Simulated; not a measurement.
# Bi3K3F18Cs6, r2SCAN: a self-consistent calculation at fixed positions

Program: an electronic-structure code (development build), plane waves with its own PAW datasets. The cell is a slab in vacuum. It was generated, and needn't be a real material.

## Input

Lengths are in Å, energies in eV and positions fractional. Keys for the starting density, mixing and convergence are left out.

```yaml
crystal:
  lattice:
    - [6.791743, 0.0, 0.0]
    - [0.000764, 6.84665, 0.0]
    - [0.0, 0.0, 28.85059894]
  atoms:
    - { symbol: Bi, position: [0.882248, 0.106833, 0.29726924] }
    - { symbol: Bi, position: [0.320753, 0.601624, 0.45461039] }
    - { symbol: Bi, position: [0.812771, 0.067687, 0.61952283] }
    - { symbol: K, position: [0.388227, 0.599778, 0.2951527] }
    - { symbol: K, position: [0.841024, 0.064399, 0.4562671] }
    - { symbol: K, position: [0.29721, 0.57229, 0.62229288] }
    - { symbol: F, position: [0.106232, 0.345393, 0.29577683] }
    - { symbol: F, position: [0.570915, 0.815703, 0.45941346] }
    - { symbol: F, position: [0.022376, 0.312751, 0.62346221] }
    - { symbol: F, position: [0.642258, 0.350444, 0.30322971] }
    - { symbol: F, position: [0.094255, 0.819851, 0.46012296] }
    - { symbol: F, position: [0.55078, 0.303993, 0.61880232] }
    - { symbol: F, position: [0.627814, 0.880961, 0.29462127] }
    - { symbol: F, position: [0.094337, 0.340328, 0.4569564] }
    - { symbol: F, position: [0.542358, 0.832762, 0.61793955] }
    - { symbol: F, position: [0.134155, 0.915343, 0.2949058] }
    - { symbol: F, position: [0.56315, 0.335237, 0.45943825] }
    - { symbol: F, position: [0.028097, 0.84723, 0.62416619] }
    - { symbol: F, position: [0.848728, 0.121757, 0.37430376] }
    - { symbol: F, position: [0.331184, 0.556926, 0.53261416] }
    - { symbol: F, position: [0.77503, 0.052098, 0.6994715] }
    - { symbol: F, position: [0.343791, 0.606029, 0.37856623] }
    - { symbol: F, position: [0.81724, 0.097541, 0.54210098] }
    - { symbol: F, position: [0.286373, 0.554666, 0.70537873] }
    - { symbol: Cs, position: [0.87344, 0.60963, 0.37684343] }
    - { symbol: Cs, position: [0.305382, 0.088518, 0.53890597] }
    - { symbol: Cs, position: [0.793831, 0.571829, 0.70503363] }
    - { symbol: Cs, position: [0.365564, 0.122495, 0.37144927] }
    - { symbol: Cs, position: [0.824298, 0.596926, 0.53974855] }
    - { symbol: Cs, position: [0.270095, 0.059451, 0.70440215] }
kpoints:
  mp_grid: { grid: [3, 3, 1], shift: [0.0, 0.0, 0.0] }
magnetization:
  spin_polarized: false
scf:
  occupations: { method: fermi_dirac, width: 0.0228 }
  lower_state_search: "off"
hamiltonian:
  pseudopotentials: { kind: paw }
  xc: r2scan
efield:
  axis: 3
  dipole_correction: true
basis:
  ecutwfc: 500
```

## Result

- Free energy: -90582.0687 eV per cell, -3019.4023 eV per atom (its zero depends on the PAW datasets)
- Energy extrapolated to zero smearing: -90582.0687 eV per cell
- Valence electrons: 252
- k-points at the start of the run: 5
- Spin: not polarised

Electrons near each atom are the smooth valence density's integral over a sphere (radii in Å: Bi 1.40, K 1.40, F 0.96, Cs 1.40). The spheres may overlap, only waves up to 11 Å⁻¹ are summed, and the values aren't ionic charges.

| Atom | Electrons |
|---|---|
| Bi 1 | 12.54 |
| Bi 2 | 12.60 |
| Bi 3 | 12.61 |
| K 4 | 7.89 |
| K 5 | 7.94 |
| K 6 | 7.93 |
| F 7 | 6.70 |
| F 8 | 6.71 |
| F 9 | 6.71 |
| F 10 | 6.70 |
| F 11 | 6.74 |
| F 12 | 6.69 |
| F 13 | 6.69 |
| F 14 | 6.70 |
| F 15 | 6.69 |
| F 16 | 6.71 |
| F 17 | 6.68 |
| F 18 | 6.74 |
| F 19 | 6.70 |
| F 20 | 6.70 |
| F 21 | 6.69 |
| F 22 | 6.73 |
| F 23 | 6.71 |
| F 24 | 6.68 |
| Cs 25 | 6.67 |
| Cs 26 | 6.67 |
| Cs 27 | 6.66 |
| Cs 28 | 6.68 |
| Cs 29 | 6.67 |
| Cs 30 | 6.66 |

Long-wave Fourier components of the smooth valence density, as its integral over the cell times exp(-iG·r), in electrons:

| h k l | d, Å | Re | Im |
|---|---|---|---|
| 0 0 1 | 28.851 | -165 | -12.0 |
| 0 0 2 | 14.425 | 5.70 | 2.83 |
| 0 0 3 | 9.617 | 57.8 | 13.2 |
| 0 0 4 | 7.213 | -7.23 | -3.97 |
| 0 1 0 | 6.847 | 7.62 | -5.77 |
| 1 0 0 | 6.792 | 5.69 | 2.83 |
| 0 1 1 | 6.662 | -4.88 | 1.26 |
| 0 1 -1 | 6.662 | 2.29 | 0.80 |
| 1 0 1 | 6.611 | -3.33 | 0.00 |
| 1 0 -1 | 6.611 | 0.96 | 1.44 |
| 0 1 2 | 6.185 | -11.0 | 0.08 |
| 0 1 -2 | 6.185 | -8.60 | 15.4 |
| 1 0 2 | 6.145 | 1.47 | -10.1 |
| 1 0 -2 | 6.145 | -14.3 | -5.63 |

This state isn't known to be the ground state.
